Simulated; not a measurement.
# O10V4Li2, r2SCAN: a self-consistent calculation at fixed positions

Program: an electronic-structure code (development build), plane waves with its own PAW datasets. The cell is strained, with displaced atoms. It was generated, and needn't be a real material.

## Input

Lengths are in Å, energies in eV and positions fractional. Keys for the starting density, mixing and convergence are left out.

```yaml
crystal:
  lattice:
    - [-10.99878414, -0.08245844, -0.0433018]
    - [-0.02938987, -4.96697616, 1.80939134]
    - [0.04326286, 4.97638393, 1.8352639]
  atoms:
    - { symbol: O, position: [0.87399906, 0.94526669, 0.03446966] }
    - { symbol: O, position: [0.12814233, 0.03965756, 0.94073673] }
    - { symbol: O, position: [0.37307118, 0.04206742, 0.93965171] }
    - { symbol: O, position: [0.62996436, 0.97873292, 0.08341266] }
    - { symbol: V, position: [0.59349616, 0.78462599, 0.20291531] }
    - { symbol: V, position: [0.39811883, 0.20373364, 0.80082051] }
    - { symbol: V, position: [0.10324083, 0.21785002, 0.81377879] }
    - { symbol: V, position: [0.90305981, 0.79026863, 0.1929915] }
    - { symbol: O, position: [0.92622993, 0.26005766, 0.78599809] }
    - { symbol: O, position: [0.08216903, 0.78015427, 0.25497861] }
    - { symbol: O, position: [0.42284725, 0.77328174, 0.23918261] }
    - { symbol: O, position: [0.57194712, 0.23555362, 0.76463056] }
    - { symbol: Li, position: [0.24657351, 0.88151209, 0.10423535] }
    - { symbol: Li, position: [0.74669132, 0.09488263, 0.86277719] }
    - { symbol: O, position: [0.75150015, 0.73621237, 0.32350908] }
    - { symbol: O, position: [0.24640966, 0.25325703, 0.69814299] }
kpoints:
  mp_grid: { grid: [2, 5, 5], shift: [0.5, 0.5, 0.0] }
magnetization:
  spin_polarized: false
scf:
  occupations: { method: gaussian, width: 0.0303 }
  lower_state_search: "off"
hamiltonian:
  pseudopotentials: { kind: paw }
  xc: r2scan
total_charge: -2
basis:
  ecutwfc: 500
```

## Result

- Free energy: -17763.0550 eV per cell, -1110.1909 eV per atom (its zero depends on the PAW datasets)
- Energy extrapolated to zero smearing: -17763.0514 eV per cell
- Valence electrons: 120
- k-points at the start of the run: 25
- Spin: not polarised

Electrons near each atom are the smooth valence density's integral over a sphere (radii in Å: O 0.95, V 1.40, Li 1.40). The spheres may overlap, only waves up to 11 Å⁻¹ are summed, and the values aren't ionic charges.

| Atom | Electrons |
|---|---|
| O 1 | 5.83 |
| O 2 | 5.91 |
| O 3 | 5.93 |
| O 4 | 5.78 |
| V 5 | 14.18 |
| V 6 | 14.69 |
| V 7 | 14.78 |
| V 8 | 14.19 |
| O 9 | 5.84 |
| O 10 | 5.84 |
| O 11 | 5.86 |
| O 12 | 5.86 |
| Li 13 | 3.14 |
| Li 14 | 3.37 |
| O 15 | 5.79 |
| O 16 | 5.89 |

Long-wave Fourier components of the smooth valence density, as its integral over the cell times exp(-iG·r), in electrons:

| h k l | d, Å | Re | Im |
|---|---|---|---|
| 1 0 0 | 10.998 | -0.07 | -1.29 |
| 2 0 0 | 5.499 | 10.1 | -0.33 |
| 0 1 -1 | 4.971 | -48.5 | -1.91 |
| 1 1 -1 | 4.555 | -10.6 | 1.74 |
| 1 -1 1 | 4.505 | 12.1 | 0.78 |
| 2 1 -1 | 3.715 | -13.8 | 2.42 |
| 3 0 0 | 3.666 | -1.78 | 0.44 |
| 2 -1 1 | 3.661 | -12.9 | -0.73 |
| 0 0 1 | 3.428 | 31.0 | 0.31 |
| 0 1 0 | 3.416 | 31.8 | -0.03 |
| 1 0 -1 | 3.284 | -20.1 | -1.73 |
| 1 -1 0 | 3.264 | 20.4 | -1.53 |
| 1 0 1 | 3.261 | 22.8 | -0.08 |
| 1 1 0 | 3.260 | -22.4 | -0.73 |

This state isn't known to be the ground state.
